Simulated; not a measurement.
# Cu3PS4, a composed functional: a self-consistent calculation at fixed positions

Program: an electronic-structure code (development build), plane waves with its own PAW datasets. The cell is a known structure type with other elements put in, at an estimated volume. It was generated, and needn't be a real material. It carries a charge of -1 e.

## Input

Lengths are in Å, energies in eV and positions fractional. Keys for the starting density, mixing and convergence are left out.

```yaml
crystal:
  lattice:
    - [0.0, 5.336584, 0.0]
    - [5.336584, 0.0, 0.0]
    - [2.668292, 2.668292, -5.316881]
  atoms:
    - { symbol: Cu, position: [0.5, 0.5, 0.0] }
    - { symbol: P, position: [0.0, 0.0, 0.0] }
    - { symbol: S, position: [0.61081, 0.61081, 0.26258] }
    - { symbol: S, position: [0.38919, 0.87339, 0.73742] }
    - { symbol: S, position: [0.12661, 0.12661, 0.26258] }
    - { symbol: S, position: [0.87339, 0.38919, 0.73742] }
    - { symbol: Cu, position: [0.75, 0.25, 0.5] }
    - { symbol: Cu, position: [0.25, 0.75, 0.5] }
kpoints:
  mp_grid: { grid: [4, 4, 4], shift: [0.0, 0.0, 0.5] }
magnetization:
  spin_polarized: false
scf:
  occupations: { method: fermi_dirac, width: 0.0133 }
  lower_state_search: "off"
hamiltonian:
  pseudopotentials: { kind: paw }
  xc: { exchange: pbe, correlation: pbe }
total_charge: -1
basis:
  ecutwfc: 420
```

## Result

- Free energy: -24232.8264 eV per cell, -3029.1033 eV per atom (its zero depends on the PAW datasets)
- Energy extrapolated to zero smearing: -24232.8248 eV per cell
- Valence electrons: 87
- k-points at the start of the run: 11
- Spin: not polarised

Electrons near each atom are the smooth valence density's integral over a sphere (radii in Å: Cu 1.40, P 1.39, S 1.32). The spheres may overlap, only waves up to 11 Å⁻¹ are summed, and the values aren't ionic charges.

| Atom | Electrons |
|---|---|
| Cu 1 | 18.87 |
| P 2 | 4.36 |
| S 3 | 5.46 |
| S 4 | 5.46 |
| S 5 | 5.46 |
| S 6 | 5.46 |
| Cu 7 | 18.95 |
| Cu 8 | 18.95 |

Long-wave Fourier components of the smooth valence density, as the integral over the cell of the density times exp(-iG·r), in electrons:

| h k l | d, Å | Re | Im |
|---|---|---|---|
| 0 0 1 | 5.317 | -15.2 | 0.00 |
| 0 1 0 | 4.770 | -14.3 | 0.00 |
| 0 1 1 | 4.770 | -14.3 | 0.00 |
| 1 0 0 | 4.770 | -14.3 | 0.00 |
| 1 0 1 | 4.770 | -14.3 | 0.00 |
| 1 1 1 | 3.773 | -13.5 | 0.00 |
| 1 -1 0 | 3.773 | -13.5 | 0.00 |
| 1 1 0 | 3.077 | 45.9 | -10.9 |
| 1 1 2 | 3.077 | 45.9 | 10.9 |
| 1 -1 1 | 3.077 | 45.9 | -10.9 |
| 1 -1 -1 | 3.077 | 45.9 | 10.9 |
| 0 1 2 | 2.953 | -12.5 | 0.00 |
| 0 1 -1 | 2.953 | -12.5 | 0.00 |
| 1 0 2 | 2.953 | -12.5 | 0.00 |

This state isn't known to be the ground state.
